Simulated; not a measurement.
# KF6PdCs2, a composed functional: a self-consistent calculation at fixed positions

Program: an electronic-structure code (development build), plane waves with its own PAW datasets. The cell is a known structure type with other elements put in, then strained and with its atoms displaced. It was generated, and needn't be a real material.

## Input

Lengths are in Å, energies in eV and positions fractional. Keys for the starting density, mixing and convergence are left out.

```yaml
crystal:
  lattice:
    - [0.071211, 4.538664, 4.488039]
    - [4.771687, -0.026654, 4.585904]
    - [4.723514, 4.588356, 0.021519]
  atoms:
    - { symbol: K, position: [0.44704, 0.488607, 0.520162] }
    - { symbol: F, position: [0.689485, 0.255206, 0.267088] }
    - { symbol: F, position: [0.248065, 0.745556, 0.201556] }
    - { symbol: F, position: [0.247987, 0.761709, 0.761266] }
    - { symbol: F, position: [0.803745, 0.246269, 0.78897] }
    - { symbol: F, position: [0.229805, 0.238078, 0.77374] }
    - { symbol: F, position: [0.748637, 0.778959, 0.234037] }
    - { symbol: Pd, position: [0.99954, 0.972128, 0.035443] }
    - { symbol: Cs, position: [0.275258, 0.231486, 0.266792] }
    - { symbol: Cs, position: [0.719461, 0.759128, 0.768112] }
kpoints:
  mp_grid: { grid: [4, 4, 4], shift: [0.0, 0.0, 0.0] }
magnetization:
  spin_polarized: false
scf:
  occupations: { method: fermi_dirac, width: 0.1131 }
  lower_state_search: "off"
hamiltonian:
  pseudopotentials: { kind: paw }
  xc: { exchange: rpbe, correlation: lyp }
basis:
  ecutwfc: 420
```

## Result

- Free energy: -24746.1622 eV per cell, -2474.6162 eV per atom (its zero depends on the PAW datasets)
- Energy extrapolated to zero smearing: -24746.0848 eV per cell
- Valence electrons: 87
- k-points at the start of the run: 36
- Spin: not polarised

Electrons near each atom are the smooth valence density's integral over a sphere (radii in Å: K 1.40, F 0.96, Pd 1.40, Cs 1.40). The spheres may overlap, only waves up to 11 Å⁻¹ are summed, and the values aren't ionic charges.

| Atom | Electrons |
|---|---|
| K 1 | 8.06 |
| F 2 | 6.66 |
| F 3 | 6.72 |
| F 4 | 6.64 |
| F 5 | 6.64 |
| F 6 | 6.67 |
| F 7 | 6.66 |
| Pd 8 | 17.12 |
| Cs 9 | 6.71 |
| Cs 10 | 6.70 |

Long-wave Fourier components of the smooth valence density, as its integral over the cell times exp(-iG·r), in electrons:

| h k l | d, Å | Re | Im |
|---|---|---|---|
| 0 1 0 | 5.382 | 10.8 | 1.96 |
| 1 1 1 | 5.338 | 18.3 | -3.19 |
| 0 0 1 | 5.308 | 12.7 | -2.31 |
| 1 0 0 | 5.231 | 6.90 | -3.08 |
| 0 1 1 | 4.711 | 22.7 | 1.32 |
| 1 0 1 | 4.576 | 24.1 | 2.68 |
| 1 1 0 | 4.525 | 22.0 | 4.57 |
| 1 2 1 | 3.306 | 12.1 | 3.08 |
| 1 1 2 | 3.291 | 15.7 | -2.95 |
| 1 -1 0 | 3.274 | 13.3 | -0.06 |
| 0 1 -1 | 3.245 | 12.7 | 7.49 |
| 1 0 -1 | 3.222 | 12.4 | -0.43 |
| 2 1 1 | 3.191 | 13.1 | 6.72 |
| 0 2 1 | 2.844 | 3.30 | 1.00 |

This state isn't known to be the ground state.
